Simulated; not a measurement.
# HTe2Na, ωPBEh: a self-consistent calculation at fixed positions

Program: an electronic-structure code (development build), plane waves with its own PAW datasets. The cell is a known structure type with other elements put in, then strained and with its atoms displaced. It was generated, and needn't be a real material.

## Input

Lengths are in Å, energies in eV and positions fractional. Keys for the starting density, mixing and convergence are left out.

```yaml
crystal:
  lattice:
    - [2.191, 3.755815, 0.072383]
    - [-2.148506, 3.731282, 0.048925]
    - [0.016783, -2.403293, 5.598016]
  atoms:
    - { symbol: H, position: [0.482625, 0.551015, 0.516464] }
    - { symbol: Te, position: [0.40873, 0.433264, 0.232055] }
    - { symbol: Te, position: [0.598182, 0.532379, 0.747271] }
    - { symbol: Na, position: [0.015181, 0.987654, 0.027582] }
kpoints:
  mp_grid: { grid: [3, 3, 2], shift: [0, 0, 0] }
magnetization:
  spin_polarized: false
scf:
  occupations: { method: fermi_dirac }
hamiltonian:
  pseudopotentials: { kind: paw }
  xc: wpbeh
basis:
  ecutwfc: 420
```

## Result

The hybrid ran on the mesh above. Its free energy and density were then corrected to a 5×5×3 mesh, by adding the change that a PBE run showed between the two meshes.

- Free energy: -15460.8045 eV per cell, -3865.2011 eV per atom (its zero depends on the PAW datasets)
- Valence electrons: 42
- k-points at the start of the run: 10
- Spin: not polarised

Electrons near each atom are the smooth valence density's integral over a sphere (radii in Å: H 0.66, Te 1.40, Na 1.40). The spheres may overlap, only waves up to 11 Å⁻¹ are summed, and the values aren't ionic charges.

| Atom | Electrons |
|---|---|
| H 1 | 1.06 |
| Te 2 | 14.30 |
| Te 3 | 14.50 |
| Na 4 | 8.60 |

Long-wave Fourier components of the smooth valence density, as its integral over the cell times exp(-iG·r), in electrons:

| h k l | d, Å | Re | Im |
|---|---|---|---|
| 0 0 1 | 5.636 | 8.36 | -1.21 |
| 1 0 0 | 3.702 | -11.7 | -0.35 |
| 0 1 0 | 3.653 | -14.0 | -1.43 |
| 1 1 -1 | 3.629 | -10.1 | 0.83 |
| 1 1 0 | 3.464 | 20.6 | 0.83 |
| 1 0 -1 | 3.412 | 18.4 | -0.25 |
| 0 1 -1 | 3.408 | 12.8 | 1.81 |
| 1 0 1 | 2.851 | -3.88 | -2.21 |
| 0 0 2 | 2.818 | -11.3 | -4.67 |
| 0 1 1 | 2.809 | 0.94 | -1.94 |
| 1 1 -2 | 2.758 | -5.34 | 2.60 |
| 1 1 1 | 2.550 | 18.6 | 1.00 |
| 0 1 -2 | 2.498 | 20.5 | 2.27 |
| 1 0 -2 | 2.486 | 19.0 | -0.74 |

This state isn't known to be the ground state.
